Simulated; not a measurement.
# Pd2Si2Dy, PBE: a self-consistent calculation at fixed positions

Program: an electronic-structure code (development build), plane waves with its own PAW datasets. The cell is a crystal's, with a point defect. It was generated, and needn't be a real material.

## Input

Lengths are in Å, energies in eV and positions fractional. Keys for the starting density, mixing and convergence are left out.

```yaml
crystal:
  lattice:
    - [-0.026597, 4.192491, -0.014762]
    - [4.253928, -0.026597, 0.039415]
    - [2.066991, 2.100427, -4.973808]
  atoms:
    - { symbol: Pd, position: [0.716041, 0.210033, 0.505661] }
    - { symbol: Si, position: [0.242043, 0.753234, 0.492903] }
    - { symbol: Dy, position: [0.038699, 0.97705, 0.014144] }
    - { symbol: Si, position: [0.373885, 0.341652, 0.246852] }
    - { symbol: Pd, position: [0.657986, 0.564907, 0.791888] }
kpoints:
  mp_grid: { grid: [5, 5, 4], shift: [0.0, 0.5, 0.0] }
magnetization:
  spin_polarized: false
scf:
  occupations: { method: fermi_dirac }
  lower_state_search: "off"
hamiltonian:
  pseudopotentials: { kind: paw }
  xc: pbe
basis:
  ecutwfc: 420
```

## Result

- Free energy: -25822.2040 eV per cell, -5164.4408 eV per atom (its zero depends on the PAW datasets)
- Energy extrapolated to zero smearing: -25821.7984 eV per cell
- Valence electrons: 64
- k-points at the start of the run: 51
- Spin: not polarised

Electrons near each atom are the smooth valence density's integral over a sphere (radii in Å: Pd 1.40, Si 1.40, Dy 1.40). The spheres may overlap, only waves up to 11 Å⁻¹ are summed, and the values aren't ionic charges.

| Atom | Electrons |
|---|---|
| Pd 1 | 17.50 |
| Si 2 | 3.47 |
| Dy 3 | 17.87 |
| Si 4 | 3.77 |
| Pd 5 | 17.62 |

Long-wave Fourier components of the smooth valence density, as its integral over the cell times exp(-iG·r), in electrons:

| h k l | d, Å | Re | Im |
|---|---|---|---|
| 0 0 1 | 4.985 | 2.69 | 11.1 |
| 0 1 0 | 3.939 | 4.44 | -5.50 |
| 0 1 1 | 3.886 | 1.67 | 2.58 |
| 1 0 1 | 3.874 | 1.78 | -19.5 |
| 1 0 0 | 3.855 | 2.71 | 18.1 |
| 1 -1 0 | 3.005 | 9.73 | -11.1 |
| 1 1 1 | 2.967 | 13.3 | -8.11 |
| 0 1 -1 | 2.643 | 10.2 | 21.9 |
| 1 0 2 | 2.613 | 9.87 | -4.86 |
| 1 0 -1 | 2.596 | 21.0 | -3.88 |
| 0 1 2 | 2.596 | 19.5 | -17.5 |
| 1 -1 1 | 2.594 | 28.4 | 0.30 |
| 1 1 0 | 2.559 | 22.3 | -5.92 |
| 1 -1 -1 | 2.553 | 18.3 | -12.2 |

This state isn't known to be the ground state.
